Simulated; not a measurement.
# Rh2BaB2, PBE: a self-consistent calculation at fixed positions

Program: an electronic-structure code (development build), plane waves with its own PAW datasets. The cell is strained, with displaced atoms. It was generated, and needn't be a real material.

## Input

Lengths are in Å, energies in eV and positions fractional. Keys for the starting density, mixing and convergence are left out.

```yaml
crystal:
  lattice:
    - [-0.039499, 3.914982, 0.012883]
    - [3.911731, -0.039499, -0.107273]
    - [2.090244, 1.919231, -5.741849]
  atoms:
    - { symbol: Rh, position: [0.773475, 0.250763, 0.497942] }
    - { symbol: Rh, position: [0.254264, 0.755336, 0.489272] }
    - { symbol: Ba, position: [0.991338, 0.005858, 0.993495] }
    - { symbol: B, position: [0.347988, 0.305837, 0.362604] }
    - { symbol: B, position: [0.672886, 0.664281, 0.641638] }
kpoints:
  mp_grid: { grid: [5, 5, 3], shift: [0.5, 0.0, 0.5] }
magnetization:
  spin_polarized: false
scf:
  occupations: { method: fermi_dirac }
  lower_state_search: "off"
hamiltonian:
  pseudopotentials: { kind: paw }
  xc: pbe
basis:
  ecutwfc: 420
```

## Result

- Free energy: -19069.4351 eV per cell, -3813.8870 eV per atom (its zero depends on the PAW datasets)
- Energy extrapolated to zero smearing: -19069.4111 eV per cell
- Valence electrons: 50
- k-points at the start of the run: 38
- Spin: not polarised

Electrons near each atom are the smooth valence density's integral over a sphere (radii in Å: Rh 1.40, Ba 1.40, B 1.15). The spheres may overlap, only waves up to 11 Å⁻¹ are summed, and the values aren't ionic charges.

| Atom | Electrons |
|---|---|
| Rh 1 | 16.70 |
| Rh 2 | 16.71 |
| Ba 3 | 7.39 |
| B 4 | 3.05 |
| B 5 | 2.93 |

Long-wave Fourier components of the smooth valence density, as its integral over the cell times exp(-iG·r), in electrons:

| h k l | d, Å | Re | Im |
|---|---|---|---|
| 0 0 1 | 5.688 | -25.6 | -0.86 |
| 0 1 1 | 3.758 | 3.63 | -0.10 |
| 1 0 0 | 3.708 | 4.35 | 0.26 |
| 1 0 1 | 3.695 | 1.38 | 0.64 |
| 0 1 0 | 3.635 | 3.47 | -0.32 |
| 0 0 2 | 2.844 | 22.6 | 1.91 |
| 0 1 2 | 2.798 | 4.46 | 0.23 |
| 1 -1 0 | 2.793 | -14.6 | 1.23 |
| 1 1 1 | 2.738 | -14.4 | 1.53 |
| 1 0 -1 | 2.731 | 4.42 | 0.01 |
| 1 0 2 | 2.716 | 7.06 | 0.15 |
| 0 1 -1 | 2.650 | 3.87 | 0.08 |
| 1 -1 -1 | 2.551 | 19.5 | -1.67 |
| 1 1 2 | 2.501 | 18.7 | -0.25 |

This state isn't known to be the ground state.
